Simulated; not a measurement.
# Sn2Co2, a composed functional: a self-consistent calculation at fixed positions

Program: an electronic-structure code (development build), plane waves with its own PAW datasets. The cell is a known structure type with other elements put in, then strained and with its atoms displaced. It was generated, and needn't be a real material.

## Input

Lengths are in Å, energies in eV and positions fractional. Keys for the starting density, mixing and convergence are left out.

```yaml
crystal:
  lattice:
    - [3.557718, 0.071484, -0.098508]
    - [1.67994, -5.310788, -0.156117]
    - [0.099197, -0.077764, -3.870905]
  atoms:
    - { symbol: Sn, position: [0.141111, 0.760001, 0.769752] }
    - { symbol: Sn, position: [0.881839, 0.243945, 0.241723] }
    - { symbol: Co, position: [0.341725, 0.299432, 0.734644] }
    - { symbol: Co, position: [0.638373, 0.689259, 0.259119] }
kpoints:
  mp_grid: { grid: [5, 4, 5], shift: [0.0, 0.5, 0.5] }
magnetization:
  spin_polarized: false
scf:
  occupations: { method: fermi_dirac }
  lower_state_search: "off"
hamiltonian:
  pseudopotentials: { kind: paw }
  xc: { exchange: pbe, correlation: pbe }
basis:
  ecutwfc: 420
```

## Result

- Free energy: -22298.8070 eV per cell, -5574.7018 eV per atom (its zero depends on the PAW datasets)
- Energy extrapolated to zero smearing: -22298.7426 eV per cell
- Valence electrons: 62
- k-points at the start of the run: 50
- Spin: not polarised

Electrons near each atom are the smooth valence density's integral over a sphere (radii in Å: Sn 1.40, Co 1.39). The spheres may overlap, only waves up to 11 Å⁻¹ are summed, and the values aren't ionic charges.

| Atom | Electrons |
|---|---|
| Sn 1 | 12.37 |
| Sn 2 | 12.39 |
| Co 3 | 16.58 |
| Co 4 | 16.62 |

Long-wave Fourier components of the smooth valence density, as its integral over the cell times exp(-iG·r), in electrons:

| h k l | d, Å | Re | Im |
|---|---|---|---|
| 0 1 0 | 5.340 | -9.29 | -0.38 |
| 0 0 1 | 3.864 | -0.43 | -0.11 |
| 1 0 0 | 3.412 | -3.66 | -1.91 |
| 1 1 0 | 3.331 | -1.20 | -2.60 |
| 0 1 1 | 3.194 | 8.12 | 2.22 |
| 0 1 -1 | 3.070 | -6.71 | 0.03 |
| 0 2 0 | 2.670 | -32.6 | -0.94 |
| 1 0 1 | 2.608 | 30.8 | 0.43 |
| 1 1 1 | 2.607 | -26.4 | -1.19 |
| 1 -1 0 | 2.567 | 12.4 | 1.19 |
| 1 0 -1 | 2.510 | -26.2 | -0.42 |
| 1 2 0 | 2.465 | 13.5 | 3.74 |
| 1 1 -1 | 2.446 | 28.9 | 1.07 |
| 0 2 1 | 2.241 | -14.3 | -0.97 |

This state isn't known to be the ground state.
